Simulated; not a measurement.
# Zr4N4Se2, PBE: a self-consistent calculation at fixed positions

Program: an electronic-structure code (development build), plane waves with its own PAW datasets. The cell is a known structure type with other elements put in, at an estimated volume. It was generated, and needn't be a real material.

## Input

Lengths are in Å, energies in eV and positions fractional. Keys for the starting density, mixing and convergence are left out.

```yaml
crystal:
  lattice:
    - [3.700224, 0.0, 0.0]
    - [-1.850112, 3.20449, 0.0]
    - [0.0, 0.0, 13.13472]
  atoms:
    - { symbol: Zr, position: [0.3333, 0.6667, 0.8975] }
    - { symbol: Zr, position: [0.6666, 0.3333, 0.3975] }
    - { symbol: Zr, position: [0.3333, 0.6667, 0.6025] }
    - { symbol: Zr, position: [0.6667, 0.3334, 0.1025] }
    - { symbol: "N", position: [0.3333, 0.6667, 0.0809] }
    - { symbol: "N", position: [0.6666, 0.3333, 0.5809] }
    - { symbol: "N", position: [0.3333, 0.6667, 0.4191] }
    - { symbol: "N", position: [0.6667, 0.3334, 0.9191] }
    - { symbol: Se, position: [0.0, 0.0, 0.25] }
    - { symbol: Se, position: [0.0, 0.0, 0.75] }
kpoints:
  mp_grid: { grid: [6, 6, 2], shift: [0.0, 0.0, 0.5] }
magnetization:
  spin_polarized: false
scf:
  occupations: { method: fermi_dirac }
  lower_state_search: "off"
hamiltonian:
  pseudopotentials: { kind: paw }
  xc: pbe
basis:
  ecutwfc: 420
```

## Result

- Free energy: -29224.8533 eV per cell, -2922.4853 eV per atom (its zero depends on the PAW datasets)
- Energy extrapolated to zero smearing: -29224.8505 eV per cell
- Valence electrons: 100
- k-points at the start of the run: 21
- Spin: not polarised

Electrons near each atom are the smooth valence density's integral over a sphere (radii in Å: Zr 1.40, N 1.02, Se 1.40). The spheres may overlap, only waves up to 11 Å⁻¹ are summed, and the values aren't ionic charges.

| Atom | Electrons |
|---|---|
| Zr 1 | 10.14 |
| Zr 2 | 10.14 |
| Zr 3 | 10.14 |
| Zr 4 | 10.14 |
| N 5 | 4.94 |
| N 6 | 4.94 |
| N 7 | 4.94 |
| N 8 | 4.94 |
| Se 9 | 15.22 |
| Se 10 | 15.22 |

Long-wave Fourier components of the smooth valence density, as its integral over the cell times exp(-iG·r), in electrons:

| h k l | d, Å | Re | Im |
|---|---|---|---|
| 0 0 2 | 6.567 | -8.30 | 0.00 |
| 0 0 4 | 3.284 | -5.34 | 0.00 |
| 0 1 0 | 3.204 | 2.65 | 0.00 |
| 1 0 0 | 3.204 | 2.65 | 0.00 |
| 1 -1 0 | 3.204 | 2.64 | -0.01 |
| 0 1 1 | 3.113 | -6.62 | 0.00 |
| 0 1 -1 | 3.113 | 6.61 | 0.00 |
| 1 0 1 | 3.113 | 6.62 | 0.00 |
| 1 0 -1 | 3.113 | -6.61 | 0.00 |
| 1 -1 1 | 3.113 | -6.61 | 0.00 |
| 1 -1 -1 | 3.113 | 6.61 | 0.00 |
| 0 1 2 | 2.880 | -28.1 | 0.00 |
| 0 1 -2 | 2.880 | -28.1 | 0.00 |
| 1 0 2 | 2.880 | -28.1 | 0.00 |

This state isn't known to be the ground state.
